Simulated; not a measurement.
# Cl4Mg2, a composed functional: a self-consistent calculation at fixed positions

Program: an electronic-structure code (development build), plane waves with its own PAW datasets. The cell is a known structure type with other elements put in, at an estimated volume, with no exact symmetry. It was generated, and needn't be a real material.

## Input

Lengths are in Å, energies in eV and positions fractional. Keys for the starting density, mixing and convergence are left out.

```yaml
crystal:
  lattice:
    - [5.28836567, 3.02220084, 0.01853563]
    - [-1.79694865, 3.08136899, -0.05629355]
    - [1.82381048, 0.93661823, 5.82741248]
  atoms:
    - { symbol: Cl, position: [0.227904, 0.486275, 0.812561] }
    - { symbol: Cl, position: [0.725846, 0.004742, 0.821764] }
    - { symbol: Cl, position: [0.269526, 0.005552, 0.181721] }
    - { symbol: Cl, position: [0.772338, 0.501009, 0.176163] }
    - { symbol: Mg, position: [0.000641, 0.000988, 0.003472] }
    - { symbol: Mg, position: [0.500056, 0.492439, 0.002849] }
kpoints:
  mp_grid: { grid: [3, 5, 3], shift: [0.0, 0.0, 0.5] }
magnetization:
  spin_polarized: false
scf:
  occupations: { method: fermi_dirac }
  lower_state_search: "off"
hamiltonian:
  pseudopotentials: { kind: paw }
  xc: { exchange: r2scan, correlation: pbe }
basis:
  ecutwfc: 500
```

## Result

- Free energy: -8198.3721 eV per cell, -1366.3954 eV per atom (its zero depends on the PAW datasets)
- Energy extrapolated to zero smearing: -8198.3721 eV per cell
- Valence electrons: 48
- k-points at the start of the run: 23
- Spin: not polarised

Electrons near each atom are the smooth valence density's integral over a sphere (radii in Å: Cl 1.28, Mg 1.40). The spheres may overlap, only waves up to 11 Å⁻¹ are summed, and the values aren't ionic charges.

| Atom | Electrons |
|---|---|
| Cl 1 | 6.46 |
| Cl 2 | 6.48 |
| Cl 3 | 6.47 |
| Cl 4 | 6.49 |
| Mg 5 | 9.73 |
| Mg 6 | 9.73 |

Long-wave Fourier components of the smooth valence density, as its integral over the cell times exp(-iG·r), in electrons:

| h k l | d, Å | Re | Im |
|---|---|---|---|
| 0 0 1 | 5.819 | 27.3 | -0.21 |
| 1 0 0 | 5.740 | 0.03 | -0.06 |
| 1 0 1 | 5.009 | 0.04 | 0.26 |
| 0 1 0 | 3.566 | 0.02 | -1.06 |
| 1 0 -1 | 3.538 | -0.04 | 0.45 |
| 0 1 -1 | 3.084 | -0.20 | -0.46 |
| 1 0 2 | 3.037 | -0.15 | 0.28 |
| 1 1 0 | 3.032 | 11.8 | 0.22 |
| 1 -1 0 | 3.026 | 12.5 | -0.35 |
| 2 0 1 | 3.003 | 11.9 | -0.40 |
| 0 1 1 | 2.998 | 0.37 | -0.76 |
| 1 -1 1 | 2.940 | 0.82 | -0.81 |
| 0 0 2 | 2.909 | 5.57 | -0.78 |
| 1 1 1 | 2.871 | 1.00 | -0.32 |

This state isn't known to be the ground state.
